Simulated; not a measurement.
# Ge3Mn3Tm3, PBE: a self-consistent calculation at fixed positions

Program: an electronic-structure code (development build), plane waves with its own PAW datasets. The cell matches entry 1533948 of the Crystallography Open Database, at 1.033 times its volume per atom.

## Input

Lengths are in Å, energies in eV and positions fractional. Keys for the starting density, mixing and convergence are left out.

```yaml
crystal:
  lattice:
    - [6.9925588, 0.0, 0.0]
    - [-3.4962794, 6.05572977, 0.0]
    - [0.0, 0.0, 4.17248955]
  atoms:
    - { symbol: Ge, position: [0.3333, 0.6667, 0.0] }
    - { symbol: Ge, position: [0.6667, 0.3333, 0.0] }
    - { symbol: Mn, position: [0.2328, 0.0, 0.0] }
    - { symbol: Mn, position: [0.7672, 0.7672, 0.0] }
    - { symbol: Mn, position: [0.0, 0.2328, 0.0] }
    - { symbol: Ge, position: [0.0, 0.0, 0.5] }
    - { symbol: Tm, position: [0.5817, 0.0, 0.5] }
    - { symbol: Tm, position: [0.4183, 0.4183, 0.5] }
    - { symbol: Tm, position: [0.0, 0.5817, 0.5] }
kpoints:
  mp_grid: { grid: [3, 3, 4], shift: [0.0, 0.0, 0.5] }
magnetization:
  spin_polarized: true
scf:
  occupations: { method: fermi_dirac, width: 0.1037 }
hamiltonian:
  pseudopotentials: { kind: paw }
  xc: pbe
basis:
  ecutwfc: 420
```

## Result

- Free energy: -63320.2570 eV per cell, -7035.5841 eV per atom (its zero depends on the PAW datasets)
- Energy extrapolated to zero smearing: -63319.8491 eV per cell
- Valence electrons: 156
- k-points at the start of the run: 18 (the crystal's symmetry wasn't imposed)
- Spin: collinear
- Total spin moment of the cell: about -2.0 μB

Electrons near each atom are the smooth valence density's integral over a sphere (radii in Å: Ge 1.40, Mn 1.40, Tm 1.40). The spheres may overlap, only waves up to 11 Å⁻¹ are summed, and the values aren't ionic charges. The spin moments are the program's own, from other spheres that don't overlap.

| Atom | Electrons | Spin moment, μB |
|---|---|---|
| Ge 1 | 13.09 | 0.02 |
| Ge 2 | 13.09 | 0.02 |
| Mn 3 | 14.25 | -3.37 |
| Mn 4 | 14.24 | 3.42 |
| Mn 5 | 14.25 | -3.37 |
| Ge 6 | 13.12 | 0.02 |
| Tm 7 | 20.88 | 1.41 |
| Tm 8 | 20.87 | -1.42 |
| Tm 9 | 20.88 | 1.41 |

Long-wave Fourier components of the smooth valence density, as its integral over the cell times exp(-iG·r), in electrons:

| h k l | d, Å | Re | Im |
|---|---|---|---|
| 1 0 0 | 6.056 | 1.19 | -0.02 |
| 1 -1 0 | 6.056 | 1.19 | 0.00 |
| 0 1 0 | 6.056 | 1.19 | -0.02 |
| 0 0 1 | 4.173 | -7.20 | 0.00 |
| 2 -1 0 | 3.496 | 2.24 | -11.4 |
| 1 1 0 | 3.496 | 2.23 | 11.3 |
| 1 -2 0 | 3.496 | 2.24 | 11.4 |
| 1 0 1 | 3.436 | 5.26 | -0.03 |
| 1 0 -1 | 3.436 | 5.26 | -0.03 |
| 1 -1 1 | 3.436 | 5.28 | 0.00 |
| 1 -1 -1 | 3.436 | 5.28 | 0.00 |
| 0 1 1 | 3.436 | 5.26 | -0.03 |
| 0 1 -1 | 3.436 | 5.26 | -0.03 |
| 2 0 0 | 3.028 | 22.2 | 0.01 |

A later search on this cell and these settings reached a state 2.7 meV per atom lower, so the state above isn't the ground state. An open f shell has many self-consistent states, and a run often ends in a higher one.
